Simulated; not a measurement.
# Bi2Pt2O8, r2SCAN with spin-orbit coupling: a self-consistent calculation at fixed positions

Program: an electronic-structure code (development build), plane waves with its own PAW datasets. The cell is a known structure type with other elements put in, at an estimated volume. It was generated, and needn't be a real material.

## Input

Lengths are in Å, energies in eV and positions fractional. Keys for the starting density, mixing and convergence are left out.

```yaml
crystal:
  lattice:
    - [4.859094, 0.0, 0.0]
    - [0.0, 7.036086, 0.0]
    - [-0.51396, 0.0, 4.653131]
  atoms:
    - { symbol: Bi, position: [0.1424, 0.25, 0.1671] }
    - { symbol: Bi, position: [0.8576, 0.75, 0.8329] }
    - { symbol: Pt, position: [0.3733, 0.75, 0.3027] }
    - { symbol: Pt, position: [0.6267, 0.25, 0.6973] }
    - { symbol: O, position: [0.6761, 0.75, 0.2291] }
    - { symbol: O, position: [0.3239, 0.25, 0.7709] }
    - { symbol: O, position: [0.6013, 0.25, 0.3655] }
    - { symbol: O, position: [0.3987, 0.75, 0.6345] }
    - { symbol: O, position: [0.2102, 0.5802, 0.175] }
    - { symbol: O, position: [0.7898, 0.0802, 0.825] }
    - { symbol: O, position: [0.7898, 0.4198, 0.825] }
    - { symbol: O, position: [0.2102, 0.9198, 0.175] }
kpoints:
  mp_grid: { grid: [4, 3, 4], shift: [0.0, 0.5, 0.0] }
magnetization:
  noncollinear: true
  spin_orbit: true
scf:
  occupations: { method: fermi_dirac }
hamiltonian:
  pseudopotentials: { kind: paw_fr }
  xc: r2scan
basis:
  ecutwfc: 500
```

## Result

- Free energy: -54281.6757 eV per cell, -4523.4730 eV per atom (its zero depends on the PAW datasets)
- Energy extrapolated to zero smearing: -54281.6181 eV per cell
- Valence electrons: 114
- k-points at the start of the run: 20
- Spin: spinor wavefunctions, with every site's spin moment under 0.01 μB

Electrons near each atom are the smooth valence density's integral over a sphere (radii in Å: Bi 1.40, Pt 1.40, O 0.95). The spheres may overlap, only waves up to 11 Å⁻¹ are summed, and the values aren't ionic charges.

| Atom | Electrons |
|---|---|
| Bi 1 | 12.91 |
| Bi 2 | 12.91 |
| Pt 3 | 22.30 |
| Pt 4 | 22.30 |
| O 5 | 6.27 |
| O 6 | 6.27 |
| O 7 | 6.24 |
| O 8 | 6.24 |
| O 9 | 6.33 |
| O 10 | 6.33 |
| O 11 | 6.33 |
| O 12 | 6.33 |

Long-wave Fourier components of the smooth valence density, as its integral over the cell times exp(-iG·r), in electrons:

| h k l | d, Å | Re | Im |
|---|---|---|---|
| 1 0 0 | 4.830 | -13.7 | 0.00 |
| 0 0 1 | 4.653 | 5.94 | 0.00 |
| 1 1 0 | 3.982 | 9.20 | 0.00 |
| 1 -1 0 | 3.982 | -9.20 | 0.00 |
| 0 1 1 | 3.881 | 17.9 | 0.00 |
| 0 1 -1 | 3.881 | -17.9 | 0.00 |
| 1 0 -1 | 3.551 | 50.4 | 0.00 |
| 0 2 0 | 3.518 | -51.2 | 0.00 |
| 1 0 1 | 3.181 | -13.1 | 0.00 |
| 1 1 -1 | 3.171 | 7.91 | 0.00 |
| 1 -1 -1 | 3.171 | -7.91 | 0.00 |
| 1 1 1 | 2.898 | -29.9 | 0.00 |
| 1 -1 1 | 2.898 | 29.9 | 0.00 |
| 1 2 0 | 2.844 | 17.8 | 0.00 |

This state isn't known to be the ground state.
